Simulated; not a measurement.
# Er2Cu2As4, r2SCAN: a self-consistent calculation at fixed positions

Program: an electronic-structure code (development build), plane waves with its own PAW datasets. The cell is a crystal's, with a point defect. It was generated, and needn't be a real material.

## Input

Lengths are in Å, energies in eV and positions fractional. Keys for the starting density, mixing and convergence are left out.

```yaml
crystal:
  lattice:
    - [3.965738, 0.078217, -0.046602]
    - [0.078217, 4.004442, 0.013405]
    - [-0.118188, 0.033997, 10.122062]
  atoms:
    - { symbol: Er, position: [0.234219, 0.140297, 0.217003] }
    - { symbol: Cu, position: [0.747114, 0.832783, 0.739983] }
    - { symbol: As, position: [0.713555, 0.315827, 0.973841] }
    - { symbol: As, position: [0.232108, 0.727376, 0.985933] }
    - { symbol: As, position: [0.708946, 0.785725, 0.345019] }
    - { symbol: As, position: [0.245477, 0.195976, 0.686169] }
    - { symbol: Cu, position: [0.717349, 0.201112, 0.505146] }
    - { symbol: Er, position: [0.236924, 0.791616, 0.483386] }
kpoints:
  mp_grid: { grid: [5, 5, 2], shift: [0.5, 0.5, 0.5] }
magnetization:
  spin_polarized: false
scf:
  occupations: { method: fermi_dirac }
  lower_state_search: standard
hamiltonian:
  pseudopotentials: { kind: paw }
  xc: r2scan
basis:
  ecutwfc: 500
```

## Result

- Free energy: -56914.8415 eV per cell, -7114.3552 eV per atom (its zero depends on the PAW datasets)
- Energy extrapolated to zero smearing: -56914.4561 eV per cell
- Valence electrons: 142
- k-points at the start of the run: 25
- Spin: not polarised

Electrons near each atom are the smooth valence density's integral over a sphere (radii in Å: Er 1.40, Cu 1.40, As 1.40). The spheres may overlap, only waves up to 11 Å⁻¹ are summed, and the values aren't ionic charges.

| Atom | Electrons |
|---|---|
| Er 1 | 20.03 |
| Cu 2 | 18.22 |
| As 3 | 13.93 |
| As 4 | 14.00 |
| As 5 | 14.68 |
| As 6 | 14.12 |
| Cu 7 | 18.74 |
| Er 8 | 20.55 |

Long-wave Fourier components of the smooth valence density, as the integral over the cell of the density times exp(-iG·r), in electrons:

| h k l | d, Å | Re | Im |
|---|---|---|---|
| 0 0 1 | 10.120 | -21.4 | 1.32 |
| 0 0 2 | 5.060 | 12.4 | 2.24 |
| 0 1 0 | 4.002 | 28.4 | 3.40 |
| 1 0 0 | 3.963 | -4.57 | -2.35 |
| 0 1 1 | 3.731 | -20.4 | -7.54 |
| 1 0 -1 | 3.720 | 17.6 | -6.03 |
| 0 1 -1 | 3.712 | -12.5 | -3.15 |
| 1 0 1 | 3.661 | -12.5 | -5.39 |
| 0 0 3 | 3.373 | 4.27 | -4.15 |
| 1 0 -2 | 3.156 | 15.2 | 5.15 |
| 0 1 2 | 3.150 | -38.6 | -4.28 |
| 0 1 -2 | 3.128 | 5.81 | 8.03 |
| 1 0 2 | 3.085 | -21.3 | -1.60 |
| 1 1 0 | 2.873 | 3.99 | -1.79 |

This state isn't known to be the ground state. Spin polarisation was switched off, and a magnetic state may lie much lower.
